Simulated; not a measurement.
# Cr3Rb6F18, a composed functional: a self-consistent calculation at fixed positions

Program: an electronic-structure code (development build), plane waves with its own PAW datasets. The cell is a slab in vacuum. It was generated, and needn't be a real material.

## Input

Lengths are in Å, energies in eV and positions fractional. Keys for the starting density, mixing and convergence are left out.

```yaml
crystal:
  lattice:
    - [5.822731, 0.0, 0.0]
    - [3.05863, -5.265961, 0.0]
    - [0.0, 0.0, 28.79934735]
  atoms:
    - { symbol: Cr, position: [0.158698, 0.18874, 0.34178731] }
    - { symbol: Cr, position: [0.490868, 0.561469, 0.50150087] }
    - { symbol: Cr, position: [0.824128, 0.922457, 0.65938618] }
    - { symbol: Rb, position: [0.472142, 0.540888, 0.37832624] }
    - { symbol: Rb, position: [0.804529, 0.911591, 0.54454096] }
    - { symbol: Rb, position: [0.122542, 0.296726, 0.70485442] }
    - { symbol: Rb, position: [0.799493, 0.860384, 0.29514558] }
    - { symbol: Rb, position: [0.151409, 0.212492, 0.46214889] }
    - { symbol: Rb, position: [0.500824, 0.560448, 0.62483564] }
    - { symbol: F, position: [0.281267, 0.314782, 0.30355017] }
    - { symbol: F, position: [0.623719, 0.674384, 0.46967092] }
    - { symbol: F, position: [0.948212, 0.041312, 0.63233512] }
    - { symbol: F, position: [0.424919, 0.066467, 0.3688504] }
    - { symbol: F, position: [0.723755, 0.435222, 0.53566502] }
    - { symbol: F, position: [0.074129, 0.773332, 0.69757445] }
    - { symbol: F, position: [0.026437, 0.034975, 0.36858127] }
    - { symbol: F, position: [0.347991, 0.417609, 0.53280234] }
    - { symbol: F, position: [0.666498, 0.79086, 0.69929972] }
    - { symbol: F, position: [0.920261, 0.30371, 0.30900714] }
    - { symbol: F, position: [0.231928, 0.673923, 0.46660753] }
    - { symbol: F, position: [0.548435, 0.037187, 0.63050385] }
    - { symbol: F, position: [0.00559, 0.455851, 0.37005245] }
    - { symbol: F, position: [0.36645, 0.817124, 0.53072074] }
    - { symbol: F, position: [0.692593, 0.198929, 0.70181283] }
    - { symbol: F, position: [0.315578, 0.904115, 0.30867186] }
    - { symbol: F, position: [0.6314, 0.285522, 0.4687583] }
    - { symbol: F, position: [0.947006, 0.637479, 0.63496851] }
kpoints:
  mp_grid: { grid: [4, 4, 1], shift: [0.5, 0.5, 0.0] }
magnetization:
  spin_polarized: false
scf:
  occupations: { method: fermi_dirac, width: 0.1381 }
  lower_state_search: "off"
hamiltonian:
  pseudopotentials: { kind: paw }
  xc:
    exchange: { pbe: { weight: 1.0, kappa: 1.165, mu: 0.2508 } }
    correlation: lyp
efield:
  axis: 3
  dipole_correction: true
basis:
  ecutwfc: 420
```

## Result

- Free energy: -44569.1288 eV per cell, -1650.7085 eV per atom (its zero depends on the PAW datasets)
- Energy extrapolated to zero smearing: -44568.3846 eV per cell
- Valence electrons: 222
- k-points at the start of the run: 8
- Spin: not polarised

Electrons near each atom are the smooth valence density's integral over a sphere (radii in Å: Cr 1.40, Rb 1.40, F 0.96). The spheres may overlap, only waves up to 11 Å⁻¹ are summed, and the values aren't ionic charges.

| Atom | Electrons |
|---|---|
| Cr 1 | 19.88 |
| Cr 2 | 20.09 |
| Cr 3 | 18.70 |
| Rb 4 | 7.47 |
| Rb 5 | 7.47 |
| Rb 6 | 7.45 |
| Rb 7 | 7.45 |
| Rb 8 | 7.47 |
| Rb 9 | 7.47 |
| F 10 | 6.83 |
| F 11 | 6.96 |
| F 12 | 7.08 |
| F 13 | 6.96 |
| F 14 | 7.01 |
| F 15 | 6.81 |
| F 16 | 6.85 |
| F 17 | 6.82 |
| F 18 | 6.74 |
| F 19 | 7.00 |
| F 20 | 6.87 |
| F 21 | 6.88 |
| F 22 | 6.88 |
| F 23 | 6.94 |
| F 24 | 6.72 |
| F 25 | 6.80 |
| F 26 | 6.82 |
| F 27 | 6.85 |

Long-wave Fourier components of the smooth valence density, as the integral over the cell of the density times exp(-iG·r), in electrons:

| h k l | d, Å | Re | Im |
|---|---|---|---|
| 0 0 1 | 28.799 | -147 | 1.32 |
| 0 0 2 | 14.400 | 5.34 | 0.35 |
| 0 0 3 | 9.600 | 58.5 | -2.01 |
| 0 0 4 | 7.200 | -8.13 | -0.51 |
| 0 0 5 | 5.760 | -64.7 | 4.61 |
| 0 1 0 | 5.266 | 4.10 | -1.55 |
| 0 1 1 | 5.180 | -15.8 | 2.40 |
| 0 1 -1 | 5.180 | 33.4 | -8.19 |
| 1 1 0 | 5.156 | 5.67 | -3.72 |
| 1 1 1 | 5.075 | -49.6 | 16.1 |
| 1 1 -1 | 5.075 | 18.3 | -3.90 |
| 1 0 0 | 5.035 | -2.79 | 1.89 |
| 1 0 1 | 4.960 | -19.8 | -1.17 |
| 1 0 -1 | 4.960 | 48.5 | 1.44 |

This state isn't known to be the ground state. Spin polarisation was switched off, and a magnetic state may lie much lower.
